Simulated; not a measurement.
# C8Tb4, PBE: a self-consistent calculation at fixed positions

Program: an electronic-structure code (development build), plane waves with its own PAW datasets. The cell is strained, with displaced atoms. It was generated, and needn't be a real material.

## Input

Lengths are in Å, energies in eV and positions fractional. Keys for the starting density, mixing and convergence are left out.

```yaml
crystal:
  lattice:
    - [1.903379, 5.779906, 3.300663]
    - [5.141959, -1.625748, 3.102429]
    - [1.750216, 1.833255, -3.043864]
  atoms:
    - { symbol: C, position: [0.197165, 0.106717, 0.507081] }
    - { symbol: C, position: [0.194932, 0.595353, 0.009084] }
    - { symbol: C, position: [0.695207, 0.350901, 0.2508] }
    - { symbol: C, position: [0.694939, 0.850961, 0.748951] }
    - { symbol: C, position: [0.303339, 0.148841, 0.232324] }
    - { symbol: C, position: [0.304138, 0.654062, 0.73608] }
    - { symbol: C, position: [0.804486, 0.403001, 0.997518] }
    - { symbol: C, position: [0.798765, 0.897646, 0.500659] }
    - { symbol: Tb, position: [0.00318, 0.999092, 0.002394] }
    - { symbol: Tb, position: [0.005751, 0.500235, 0.501746] }
    - { symbol: Tb, position: [0.498368, 0.244182, 0.748453] }
    - { symbol: Tb, position: [0.498086, 0.743173, 0.248528] }
kpoints:
  mp_grid: { grid: [3, 3, 5], shift: [0.5, 0.0, 0.0] }
magnetization:
  spin_polarized: false
scf:
  occupations: { method: fermi_dirac }
  lower_state_search: "off"
hamiltonian:
  pseudopotentials: { kind: paw }
  xc: pbe
basis:
  ecutwfc: 420
```

## Result

- Free energy: -41763.6721 eV per cell, -3480.3060 eV per atom (its zero depends on the PAW datasets)
- Energy extrapolated to zero smearing: -41762.2507 eV per cell
- Valence electrons: 108
- k-points at the start of the run: 23
- Spin: not polarised

Electrons near each atom are the smooth valence density's integral over a sphere (radii in Å: C 1.06, Tb 1.40). The spheres may overlap, only waves up to 11 Å⁻¹ are summed, and the values aren't ionic charges.

| Atom | Electrons |
|---|---|
| C 1 | 4.20 |
| C 2 | 4.09 |
| C 3 | 4.24 |
| C 4 | 4.36 |
| C 5 | 4.20 |
| C 6 | 4.09 |
| C 7 | 4.23 |
| C 8 | 4.36 |
| Tb 9 | 16.94 |
| Tb 10 | 16.97 |
| Tb 11 | 16.97 |
| Tb 12 | 16.97 |

Long-wave Fourier components of the smooth valence density, as its integral over the cell times exp(-iG·r), in electrons:

| h k l | d, Å | Re | Im |
|---|---|---|---|
| 1 0 0 | 6.595 | -0.15 | -1.31 |
| 0 1 0 | 5.929 | -0.23 | 0.08 |
| 1 1 0 | 5.162 | -0.34 | 0.26 |
| 1 -1 0 | 3.912 | 0.09 | 0.23 |
| 0 0 1 | 3.856 | 0.02 | -0.02 |
| 1 0 1 | 3.631 | 0.03 | 0.03 |
| 0 1 -1 | 3.539 | 0.15 | -1.13 |
| 2 0 0 | 3.297 | 33.6 | -1.03 |
| 2 1 0 | 3.286 | -0.26 | 0.48 |
| 1 -1 1 | 3.126 | 32.1 | -1.90 |
| 1 1 -1 | 3.111 | 51.9 | 0.63 |
| 1 0 -1 | 3.091 | 0.21 | 0.15 |
| 1 1 1 | 3.068 | -0.04 | -2.65 |
| 1 2 0 | 3.029 | 31.7 | 1.67 |

This state isn't known to be the ground state.
